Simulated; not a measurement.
# LiO, PBE: a self-consistent calculation at fixed positions

Program: an electronic-structure code (development build), plane waves with its own PAW datasets. The system is an isolated atom, molecule or cluster in a periodic box.

## Input

Lengths are in Å, energies in eV and positions fractional. Keys for the starting density, mixing and convergence are left out.

```yaml
crystal:
  lattice:
    - [6.995334, 0.0, 0.0]
    - [0.0, 7.586156, 0.0]
    - [0.0, 0.0, 7.473031]
  atoms:
    - { symbol: Li, position: [0.827365, 0.713437, 0.15682] }
    - { symbol: O, position: [0.01769, 0.977434, 0.193021] }
kpoints:
  mp_grid: { grid: [1, 1, 1], shift: [0.0, 0.0, 0.0] }
magnetization:
  spin_polarized: false
scf:
  occupations: { method: fermi_dirac }
  lower_state_search: "off"
hamiltonian:
  pseudopotentials: { kind: paw }
  xc: pbe
basis:
  ecutwfc: 420
```

## Result

- Free energy: -767.4244 eV per cell, -383.7122 eV per atom (its zero depends on the PAW datasets)
- Energy extrapolated to zero smearing: -767.3016 eV per cell
- Valence electrons: 9
- k-points at the start of the run: 1
- Spin: not polarised

Electrons near each atom are the smooth valence density's integral over a sphere (radii in Å: Li 1.40, O 0.95). The spheres may overlap, only waves up to 11 Å⁻¹ are summed, and the values aren't ionic charges.

| Atom | Electrons |
|---|---|
| Li 1 | 2.15 |
| O 2 | 5.26 |

Long-wave Fourier components of the smooth valence density, as its integral over the cell times exp(-iG·r), in electrons:

| h k l | d, Å | Re | Im |
|---|---|---|---|
| 0 1 0 | 7.586 | 5.79 | 3.03 |
| 0 0 1 | 7.473 | 3.37 | -7.64 |
| 1 0 0 | 6.995 | 7.20 | 1.19 |
| 0 1 1 | 5.324 | 4.29 | -3.64 |
| 0 1 -1 | 5.324 | -0.69 | 6.46 |
| 1 1 0 | 5.143 | 3.81 | 0.90 |
| 1 -1 0 | 5.143 | 7.13 | -2.78 |
| 1 0 1 | 5.107 | 3.47 | -5.42 |
| 1 0 -1 | 5.107 | 1.64 | 6.94 |
| 1 1 1 | 4.237 | 1.57 | -3.03 |
| 1 1 -1 | 4.237 | 0.14 | 3.85 |
| 1 -1 1 | 4.237 | 0.31 | -7.30 |
| 1 -1 -1 | 4.237 | 4.99 | 4.94 |
| 0 2 0 | 3.793 | 3.08 | 0.73 |

This state isn't known to be the ground state.
